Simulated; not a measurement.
# CuO6TeBa2, r2SCAN: a self-consistent calculation at fixed positions

Program: an electronic-structure code (development build), plane waves with its own PAW datasets. The cell is strained, with displaced atoms. It was generated, and needn't be a real material.

## Input

Lengths are in Å, energies in eV and positions fractional. Keys for the starting density, mixing and convergence are left out.

```yaml
crystal:
  lattice:
    - [0.033827, 5.52754, 0.061055]
    - [5.763693, 0.033827, 0.068053]
    - [2.846155, 2.733488, -4.233608]
  atoms:
    - { symbol: Cu, position: [0.016354, 0.016452, 0.969444] }
    - { symbol: O, position: [0.234767, 0.263427, 0.993638] }
    - { symbol: O, position: [0.257527, 0.766858, 0.965365] }
    - { symbol: O, position: [0.772702, 0.718636, 0.013178] }
    - { symbol: O, position: [0.740205, 0.247641, 0.009285] }
    - { symbol: Te, position: [0.484781, 0.455092, 0.054245] }
    - { symbol: O, position: [0.303673, 0.298675, 0.42147] }
    - { symbol: O, position: [0.721022, 0.738886, 0.560321] }
    - { symbol: Ba, position: [0.744702, 0.260892, 0.519973] }
    - { symbol: Ba, position: [0.27696, 0.803749, 0.480384] }
kpoints:
  mp_grid: { grid: [4, 4, 4], shift: [0.0, 0.0, 0.0] }
magnetization:
  spin_polarized: false
scf:
  occupations: { method: fermi_dirac, width: 0.0892 }
  lower_state_search: "off"
hamiltonian:
  pseudopotentials: { kind: paw }
  xc: r2scan
basis:
  ecutwfc: 500
```

## Result

- Free energy: -28966.7678 eV per cell, -2896.6768 eV per atom (its zero depends on the PAW datasets)
- Energy extrapolated to zero smearing: -28966.7298 eV per cell
- Valence electrons: 91
- k-points at the start of the run: 36
- Spin: not polarised

Electrons near each atom are the smooth valence density's integral over a sphere (radii in Å: Cu 1.40, O 0.95, Te 1.40, Ba 1.40). The spheres may overlap, only waves up to 11 Å⁻¹ are summed, and the values aren't ionic charges.

| Atom | Electrons |
|---|---|
| Cu 1 | 18.76 |
| O 2 | 5.71 |
| O 3 | 5.66 |
| O 4 | 5.70 |
| O 5 | 5.84 |
| Te 6 | 15.85 |
| O 7 | 6.14 |
| O 8 | 5.62 |
| Ba 9 | 7.40 |
| Ba 10 | 7.42 |

Long-wave Fourier components of the smooth valence density, as its integral over the cell times exp(-iG·r), in electrons:

| h k l | d, Å | Re | Im |
|---|---|---|---|
| 0 1 0 | 4.839 | 3.65 | -5.15 |
| 0 1 1 | 4.734 | -0.04 | 2.24 |
| 1 0 0 | 4.695 | 1.20 | -2.50 |
| 1 0 1 | 4.603 | 5.58 | 4.30 |
| 0 0 1 | 4.296 | 27.3 | -0.65 |
| 1 1 1 | 4.012 | 27.4 | 1.87 |
| 1 -1 0 | 3.966 | 26.5 | -4.40 |
| 1 1 0 | 2.981 | 20.7 | -0.44 |
| 1 -1 1 | 2.915 | 19.3 | -3.73 |
| 1 -1 -1 | 2.913 | 21.3 | -0.61 |
| 1 1 2 | 2.886 | 20.3 | -0.06 |
| 0 2 1 | 2.881 | 19.9 | -2.97 |
| 2 0 1 | 2.763 | 19.9 | -3.36 |
| 0 1 -1 | 2.590 | 9.78 | -9.51 |

This state isn't known to be the ground state.
